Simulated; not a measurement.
# S12Pd2Ta4, a composed functional: a self-consistent calculation at fixed positions

Program: an electronic-structure code (development build), plane waves with its own PAW datasets. The cell is strained, with displaced atoms. It was generated, and needn't be a real material.

## Input

Lengths are in Å, energies in eV and positions fractional. Keys for the starting density, mixing and convergence are left out.

```yaml
crystal:
  lattice:
    - [-0.041463, 6.793653, 0.138649]
    - [6.103395, -1.735754, -0.042995]
    - [-1.602791, -1.878841, -9.18681]
  atoms:
    - { symbol: S, position: [0.860832, 0.813931, 0.772651] }
    - { symbol: S, position: [0.42054, 0.791351, 0.769863] }
    - { symbol: S, position: [0.618196, 0.222774, 0.25916] }
    - { symbol: S, position: [0.110274, 0.204847, 0.213254] }
    - { symbol: Pd, position: [0.011991, 0.002502, 0.994249] }
    - { symbol: Pd, position: [0.455853, 0.052758, 0.013139] }
    - { symbol: S, position: [0.422239, 0.69135, 0.133692] }
    - { symbol: S, position: [0.959565, 0.751969, 0.162351] }
    - { symbol: S, position: [0.02775, 0.31023, 0.887779] }
    - { symbol: S, position: [0.527338, 0.309834, 0.85815] }
    - { symbol: Ta, position: [0.286634, 0.958073, 0.313373] }
    - { symbol: Ta, position: [0.789241, 0.919908, 0.291109] }
    - { symbol: Ta, position: [0.182759, 0.059038, 0.707031] }
    - { symbol: Ta, position: [0.700214, 0.074321, 0.722075] }
    - { symbol: S, position: [0.889109, 0.187225, 0.55393] }
    - { symbol: S, position: [0.420857, 0.21279, 0.512339] }
    - { symbol: S, position: [0.585413, 0.765503, 0.480755] }
    - { symbol: S, position: [0.047394, 0.717321, 0.461022] }
kpoints:
  mp_grid: { grid: [3, 3, 2], shift: [0.0, 0.5, 0.5] }
magnetization:
  spin_polarized: false
scf:
  occupations: { method: fermi_dirac, width: 0.078 }
  lower_state_search: "off"
hamiltonian:
  pseudopotentials: { kind: paw }
  xc: { exchange: { b88: 0.33, rpbe: 0.67 }, correlation: pbe }
basis:
  ecutwfc: 420
```

## Result

- Free energy: -64653.6826 eV per cell, -3591.8713 eV per atom (its zero depends on the PAW datasets)
- Energy extrapolated to zero smearing: -64653.6456 eV per cell
- Valence electrons: 160
- k-points at the start of the run: 9
- Spin: not polarised

Electrons near each atom are the smooth valence density's integral over a sphere (radii in Å: S 1.32, Pd 1.40, Ta 1.40). The spheres may overlap, only waves up to 11 Å⁻¹ are summed, and the values aren't ionic charges.

| Atom | Electrons |
|---|---|
| S 1 | 5.70 |
| S 2 | 5.31 |
| S 3 | 5.37 |
| S 4 | 5.55 |
| Pd 5 | 17.80 |
| Pd 6 | 17.28 |
| S 7 | 5.21 |
| S 8 | 5.73 |
| S 9 | 5.42 |
| S 10 | 5.43 |
| Ta 11 | 11.41 |
| Ta 12 | 11.16 |
| Ta 13 | 10.91 |
| Ta 14 | 11.50 |
| S 15 | 5.47 |
| S 16 | 5.49 |
| S 17 | 5.24 |
| S 18 | 5.19 |

Long-wave Fourier components of the smooth valence density, as its integral over the cell times exp(-iG·r), in electrons:

| h k l | d, Å | Re | Im |
|---|---|---|---|
| 0 0 1 | 9.149 | 16.3 | -0.72 |
| 1 0 0 | 6.307 | 1.09 | -2.83 |
| 0 1 0 | 6.001 | 72.3 | -5.68 |
| 1 0 -1 | 5.953 | 5.19 | -6.91 |
| 0 1 -1 | 5.470 | 0.87 | -6.90 |
| 1 -1 0 | 5.234 | 6.48 | -9.09 |
| 1 -1 -1 | 4.669 | 9.10 | -5.01 |
| 1 0 1 | 4.665 | -1.31 | -5.88 |
| 0 1 1 | 4.662 | 27.5 | -5.93 |
| 0 0 2 | 4.574 | -5.42 | 2.83 |
| 1 -1 1 | 4.426 | -1.56 | -5.11 |
| 1 0 -2 | 4.257 | 0.90 | -8.12 |
| 0 1 -2 | 3.985 | 0.50 | -4.04 |
| 1 1 -1 | 3.890 | 0.04 | -5.12 |

This state isn't known to be the ground state.
